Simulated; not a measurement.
# CoFe, LDA with spin-orbit coupling: a self-consistent calculation at fixed positions

Program: an electronic-structure code (development build), plane waves with its own PAW datasets. The cell is a known structure type with other elements put in, at an estimated volume. It was generated, and needn't be a real material.

## Input

Lengths are in Å, energies in eV and positions fractional. Keys for the starting density, mixing and convergence are left out.

```yaml
crystal:
  lattice:
    - [2.58048896, 0.0, 0.0]
    - [-1.29024448, 2.234769, 0.0]
    - [0.0, 0.0, 4.18039212]
  atoms:
    - { symbol: Co, position: [0.333333333, 0.666666667, 0.25], spin: 2.78, spin_axis: [0.36816, -0.92975, -0.00418] }
    - { symbol: Fe, position: [0.666666667, 0.333333333, 0.75], spin: 3.7, spin_axis: [0.97476, -0.15106, -0.16438] }
kpoints:
  mp_grid: { grid: [8, 8, 4], shift: [0.0, 0.0, 0.0] }
magnetization:
  noncollinear: true
  spin_orbit: true
scf:
  occupations: { method: gaussian, width: 0.1986 }
hamiltonian:
  pseudopotentials: { kind: paw_fr }
  xc: lda
basis:
  ecutwfc: 420
```

## Result

The moments were held by a constraint that the input above leaves out: spin_locking {"lock_directions": true}.

- Free energy: -9482.5397 eV per cell, -4741.2698 eV per atom (its zero depends on the PAW datasets)
- Energy extrapolated to zero smearing: -9482.4997 eV per cell
- Valence electrons: 33
- k-points at the start of the run: 256
- Spin: spinor wavefunctions
- Total spin moment of the cell: about (2.9, -1.7, -0.4) μB

Electrons near each atom are the smooth valence density's integral over a sphere (radii in Å: Co 1.39, Fe 1.40). The spheres may overlap, only waves up to 11 Å⁻¹ are summed, and the values aren't ionic charges. The spin moments are the program's own, under a smooth weight round each atom that overlaps its neighbours', so an atom can show some of a neighbour's spin and they needn't add up to the total.

| Atom | Electrons | Spin moment (x, y, z), μB |
|---|---|---|
| Co 1 | 16.80 | 0.57, -1.38, -0.01 |
| Fe 2 | 15.82 | 2.22, -0.35, -0.37 |

Long-wave Fourier components of the smooth valence density, as its integral over the cell times exp(-iG·r), in electrons:

| h k l | d, Å | Re | Im |
|---|---|---|---|
| 0 0 1 | 4.180 | 0.00 | -1.11 |
| 0 1 0 | 2.235 | -9.83 | 1.02 |
| 1 0 0 | 2.235 | -9.83 | -1.02 |
| 1 -1 0 | 2.235 | -9.83 | 1.02 |
| 0 0 2 | 2.090 | -18.6 | 0.00 |
| 0 1 1 | 1.971 | 15.2 | 0.58 |
| 0 1 -1 | 1.971 | -15.2 | -0.58 |
| 1 0 1 | 1.971 | -15.2 | 0.58 |
| 1 0 -1 | 1.971 | 15.2 | -0.58 |
| 1 -1 1 | 1.971 | 15.2 | 0.58 |
| 1 -1 -1 | 1.971 | -15.2 | -0.58 |
| 0 1 2 | 1.526 | 6.66 | -0.98 |
| 0 1 -2 | 1.526 | 6.66 | -0.98 |
| 1 0 2 | 1.526 | 6.66 | 0.98 |
